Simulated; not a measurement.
# Pt2LaSi2, r2SCAN: a self-consistent calculation at fixed positions

Program: an electronic-structure code (development build), plane waves with its own PAW datasets. The cell is a known structure type with other elements put in, at an estimated volume. It was generated, and needn't be a real material.

## Input

Lengths are in Å, energies in eV and positions fractional. Keys for the starting density, mixing and convergence are left out.

```yaml
crystal:
  lattice:
    - [0.0, 4.289719, 0.0]
    - [4.289719, 0.0, 0.0]
    - [2.144859, 2.144859, -5.067695]
  atoms:
    - { symbol: Pt, position: [0.75, 0.25, 0.5] }
    - { symbol: Pt, position: [0.25, 0.75, 0.5] }
    - { symbol: La, position: [0.0, 0.0, 0.0] }
    - { symbol: Si, position: [0.375, 0.375, 0.25] }
    - { symbol: Si, position: [0.625, 0.625, 0.75] }
kpoints:
  mp_grid: { grid: [5, 5, 4], shift: [0.0, 0.0, 0.0] }
magnetization:
  spin_polarized: false
scf:
  occupations: { method: tetrahedron }
  lower_state_search: "off"
hamiltonian:
  pseudopotentials: { kind: paw }
  xc: r2scan
basis:
  ecutwfc: 500
```

## Result

- Free energy: -32621.7985 eV per cell, -6524.3597 eV per atom (its zero depends on the PAW datasets)
- Valence electrons: 55
- k-points at the start of the run: 33
- Spin: not polarised

Electrons near each atom are the smooth valence density's integral over a sphere (radii in Å: Pt 1.40, La 1.40, Si 1.40). The spheres may overlap, only waves up to 11 Å⁻¹ are summed, and the values aren't ionic charges.

| Atom | Electrons |
|---|---|
| Pt 1 | 17.19 |
| Pt 2 | 17.19 |
| La 3 | 8.19 |
| Si 4 | 3.64 |
| Si 5 | 3.64 |

Long-wave Fourier components of the smooth valence density, as its integral over the cell times exp(-iG·r), in electrons:

| h k l | d, Å | Re | Im |
|---|---|---|---|
| 0 0 1 | 5.068 | -22.5 | 0.00 |
| 0 1 0 | 3.950 | 3.13 | 0.00 |
| 0 1 1 | 3.950 | 3.13 | 0.00 |
| 1 0 0 | 3.950 | 3.13 | 0.00 |
| 1 0 1 | 3.950 | 3.13 | 0.00 |
| 1 1 1 | 3.033 | -15.9 | 0.00 |
| 1 -1 0 | 3.033 | -15.9 | 0.00 |
| 0 1 -1 | 2.654 | 4.06 | 0.00 |
| 1 0 -1 | 2.654 | 4.06 | 0.00 |
| 0 1 2 | 2.654 | 4.05 | 0.00 |
| 1 0 2 | 2.654 | 4.05 | 0.00 |
| 1 1 0 | 2.603 | 21.7 | 0.00 |
| 1 -1 1 | 2.603 | 21.7 | 0.00 |
| 1 -1 -1 | 2.603 | 21.7 | 0.00 |

This state isn't known to be the ground state.
